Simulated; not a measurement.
# Cs2Lu2Te6Cd2, BLYP: a self-consistent calculation at fixed positions

Program: an electronic-structure code (development build), plane waves with its own PAW datasets. The cell is a crystal's, with a point defect. It was generated, and needn't be a real material.

## Input

Lengths are in Å, energies in eV and positions fractional. Keys for the starting density, mixing and convergence are left out.

```yaml
crystal:
  lattice:
    - [4.346201, 0.01504, -0.022851]
    - [2.144602, -8.243782, -0.00948]
    - [0.060017, 0.002697, -11.408001]
  atoms:
    - { symbol: Cs, position: [0.681041, 0.523407, 0.26773] }
    - { symbol: Cs, position: [0.266441, 0.527904, 0.761896] }
    - { symbol: Lu, position: [0.002691, 0.973144, 0.530244] }
    - { symbol: Lu, position: [0.013229, 0.992454, 0.017238] }
    - { symbol: Te, position: [0.466552, 0.095429, 0.258237] }
    - { symbol: Cd, position: [0.542427, 0.893706, 0.755147] }
    - { symbol: Te, position: [0.379976, 0.269242, 0.463783] }
    - { symbol: Te, position: [0.629719, 0.767703, 0.97997] }
    - { symbol: Cd, position: [0.597656, 0.780036, 0.533721] }
    - { symbol: Te, position: [0.351096, 0.244503, 0.048015] }
    - { symbol: Te, position: [0.092604, 0.86569, 0.275902] }
    - { symbol: Te, position: [0.908789, 0.138179, 0.739191] }
kpoints:
  mp_grid: { grid: [4, 2, 2], shift: [0.0, 0.5, 0.5] }
magnetization:
  spin_polarized: false
scf:
  occupations: { method: fermi_dirac }
  lower_state_search: "off"
hamiltonian:
  pseudopotentials: { kind: paw }
  xc: blyp
basis:
  ecutwfc: 420
```

## Result

- Free energy: -99417.8430 eV per cell, -8284.8203 eV per atom (its zero depends on the PAW datasets)
- Energy extrapolated to zero smearing: -99417.7156 eV per cell
- Valence electrons: 204
- k-points at the start of the run: 8
- Spin: not polarised

Electrons near each atom are the smooth valence density's integral over a sphere (radii in Å: Cs 1.40, Lu 1.40, Te 1.40, Cd 1.40). The spheres may overlap, only waves up to 11 Å⁻¹ are summed, and the values aren't ionic charges.

| Atom | Electrons |
|---|---|
| Cs 1 | 6.72 |
| Cs 2 | 6.70 |
| Lu 3 | 23.00 |
| Lu 4 | 22.86 |
| Te 5 | 14.18 |
| Cd 6 | 18.84 |
| Te 7 | 14.17 |
| Te 8 | 14.30 |
| Cd 9 | 18.95 |
| Te 10 | 14.26 |
| Te 11 | 14.26 |
| Te 12 | 14.25 |

Long-wave Fourier components of the smooth valence density, as its integral over the cell times exp(-iG·r), in electrons:

| h k l | d, Å | Re | Im |
|---|---|---|---|
| 0 0 1 | 11.408 | -7.77 | 4.23 |
| 0 1 0 | 8.251 | 81.6 | 14.4 |
| 0 1 -1 | 6.687 | 10.5 | -11.9 |
| 0 1 1 | 6.684 | -12.8 | -0.69 |
| 0 0 2 | 5.704 | 24.9 | -11.1 |
| 0 1 -2 | 4.693 | 14.9 | 17.9 |
| 0 1 2 | 4.691 | 12.8 | -7.20 |
| 1 0 0 | 4.210 | -6.65 | -0.53 |
| 1 1 0 | 4.196 | 1.92 | -1.87 |
| 0 2 0 | 4.126 | 2.48 | 20.7 |
| 1 0 1 | 3.963 | -13.4 | -3.34 |
| 1 1 1 | 3.950 | 11.7 | -4.10 |
| 1 0 -1 | 3.936 | 22.3 | -2.32 |
| 1 1 -1 | 3.925 | -17.2 | -1.08 |

This state isn't known to be the ground state.
